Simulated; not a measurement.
# Ru2La2Si2, a composed functional: a self-consistent calculation at fixed positions

Program: an electronic-structure code (development build), plane waves with its own PAW datasets. The cell is a crystal's, with a point defect. It was generated, and needn't be a real material.

## Input

Lengths are in Å, energies in eV and positions fractional. Keys for the starting density, mixing and convergence are left out.

```yaml
crystal:
  lattice:
    - [2.19946, 3.772777, 0.144507]
    - [-2.264362, 3.810248, 0.143344]
    - [0.00233, 0.332846, 8.464714]
  atoms:
    - { symbol: Ru, position: [0.321394, 0.325701, 0.262524] }
    - { symbol: La, position: [0.653102, 0.683583, 0.746192] }
    - { symbol: Si, position: [0.316519, 0.327963, 0.747974] }
    - { symbol: Si, position: [0.635361, 0.673168, 0.247146] }
    - { symbol: La, position: [0.001479, 0.008391, 0.006195] }
    - { symbol: Ru, position: [0.994737, 0.008124, 0.512718] }
kpoints:
  mp_grid: { grid: [3, 3, 1], shift: [0, 0, 0] }
magnetization:
  spin_polarized: false
scf:
  occupations: { method: fermi_dirac, width: 0.1142 }
hamiltonian:
  pseudopotentials: { kind: paw }
  xc:
    exchange: pbe
    correlation: pbe
    exx: [{ coeff: 0.178, omega: 1.17 }, { coeff: 0.04 }]
basis:
  ecutwfc: 420
```

## Result

The hybrid ran on the mesh above. Its free energy and density were then corrected to a 5×5×2 mesh, by adding the change that a PBE run showed between the two meshes.

- Free energy: -25533.5793 eV per cell, -4255.5965 eV per atom (its zero depends on the PAW datasets)
- Valence electrons: 62
- k-points at the start of the run: 5
- Spin: not polarised

Electrons near each atom are the smooth valence density's integral over a sphere (radii in Å: Ru 1.40, La 1.40, Si 1.40). The spheres may overlap, only waves up to 11 Å⁻¹ are summed, and the values aren't ionic charges.

| Atom | Electrons |
|---|---|
| Ru 1 | 14.90 |
| La 2 | 8.63 |
| Si 3 | 3.61 |
| Si 4 | 3.18 |
| La 5 | 8.23 |
| Ru 6 | 14.62 |

Long-wave Fourier components of the smooth valence density, as its integral over the cell times exp(-iG·r), in electrons:

| h k l | d, Å | Re | Im |
|---|---|---|---|
| 0 0 1 | 8.446 | -6.86 | -4.57 |
| 0 0 2 | 4.223 | -4.51 | -1.15 |
| 0 1 0 | 3.873 | 7.94 | -6.17 |
| 1 0 0 | 3.816 | 6.98 | -5.94 |
| 1 1 0 | 3.783 | 5.44 | 3.76 |
| 0 1 1 | 3.573 | -17.2 | 4.54 |
| 1 1 1 | 3.556 | 5.16 | 3.50 |
| 1 0 1 | 3.531 | -16.9 | 3.14 |
| 0 1 -1 | 3.471 | 6.01 | -2.73 |
| 1 0 -1 | 3.426 | 5.79 | -2.70 |
| 1 1 -1 | 3.357 | -15.4 | -4.82 |
| 1 1 2 | 2.932 | 20.3 | -6.97 |
| 0 1 2 | 2.910 | 21.0 | 1.77 |
| 1 0 2 | 2.890 | 21.4 | 3.38 |

This state isn't known to be the ground state.
